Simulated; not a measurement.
# Lu2H8Al2, PBEsol: a self-consistent calculation at fixed positions

Program: an electronic-structure code (development build), plane waves with its own PAW datasets. The cell is a known structure type with other elements put in, then strained and with its atoms displaced. It was generated, and needn't be a real material.

## Input

Lengths are in Å, energies in eV and positions fractional. Keys for the starting density, mixing and convergence are left out.

```yaml
crystal:
  lattice:
    - [-0.013619, 5.169587, -0.044575]
    - [5.16917, -0.013619, -0.025206]
    - [2.607097, 2.629837, -6.073772]
  atoms:
    - { symbol: Lu, position: [0.353487, 0.106217, 0.760394] }
    - { symbol: Lu, position: [0.636971, 0.865338, 0.252701] }
    - { symbol: H, position: [0.913726, 0.800454, 0.904383] }
    - { symbol: H, position: [0.31523, 0.180734, 0.410146] }
    - { symbol: H, position: [0.684579, 0.30944, 0.917558] }
    - { symbol: H, position: [0.79074, 0.403411, 0.410267] }
    - { symbol: H, position: [0.092958, 0.196994, 0.091918] }
    - { symbol: H, position: [0.687661, 0.816763, 0.573702] }
    - { symbol: H, position: [0.301701, 0.713398, 0.097126] }
    - { symbol: H, position: [0.232925, 0.592582, 0.57438] }
    - { symbol: Al, position: [0.867461, 0.640955, 0.754945] }
    - { symbol: Al, position: [0.126389, 0.378532, 0.247003] }
kpoints:
  mp_grid: { grid: [4, 4, 3], shift: [0.5, 0.5, 0.0] }
magnetization:
  spin_polarized: false
scf:
  occupations: { method: fermi_dirac }
  lower_state_search: "off"
hamiltonian:
  pseudopotentials: { kind: paw }
  xc: pbesol
basis:
  ecutwfc: 420
```

## Result

- Free energy: -30395.3313 eV per cell, -2532.9443 eV per atom (its zero depends on the PAW datasets)
- Energy extrapolated to zero smearing: -30395.2468 eV per cell
- Valence electrons: 64
- k-points at the start of the run: 24
- Spin: not polarised

Electrons near each atom are the smooth valence density's integral over a sphere (radii in Å: Lu 1.40, H 0.66, Al 1.40). The spheres may overlap, only waves up to 11 Å⁻¹ are summed, and the values aren't ionic charges.

| Atom | Electrons |
|---|---|
| Lu 1 | 22.65 |
| Lu 2 | 22.66 |
| H 3 | 0.66 |
| H 4 | 0.61 |
| H 5 | 0.63 |
| H 6 | 0.63 |
| H 7 | 0.63 |
| H 8 | 0.62 |
| H 9 | 0.64 |
| H 10 | 0.60 |
| Al 11 | 2.12 |
| Al 12 | 2.16 |

Long-wave Fourier components of the smooth valence density, as its integral over the cell times exp(-iG·r), in electrons:

| h k l | d, Å | Re | Im |
|---|---|---|---|
| 0 0 1 | 6.038 | 1.05 | -0.25 |
| 1 0 1 | 4.782 | 29.4 | -0.41 |
| 0 1 1 | 4.769 | 26.5 | 1.48 |
| 0 1 0 | 4.735 | 27.5 | 2.89 |
| 1 0 0 | 4.723 | -23.6 | -0.83 |
| 1 -1 0 | 3.665 | 2.98 | -0.26 |
| 1 1 1 | 3.645 | 4.29 | 0.34 |
| 1 0 2 | 3.203 | 20.7 | -1.13 |
| 0 1 2 | 3.191 | -22.3 | -0.27 |
| 0 1 -1 | 3.161 | -20.9 | -3.16 |
| 1 0 -1 | 3.150 | -24.9 | -1.91 |
| 1 1 2 | 3.147 | 35.9 | 1.13 |
| 1 -1 1 | 3.140 | 35.9 | -3.57 |
| 1 -1 -1 | 3.126 | -35.8 | 0.10 |

This state isn't known to be the ground state.
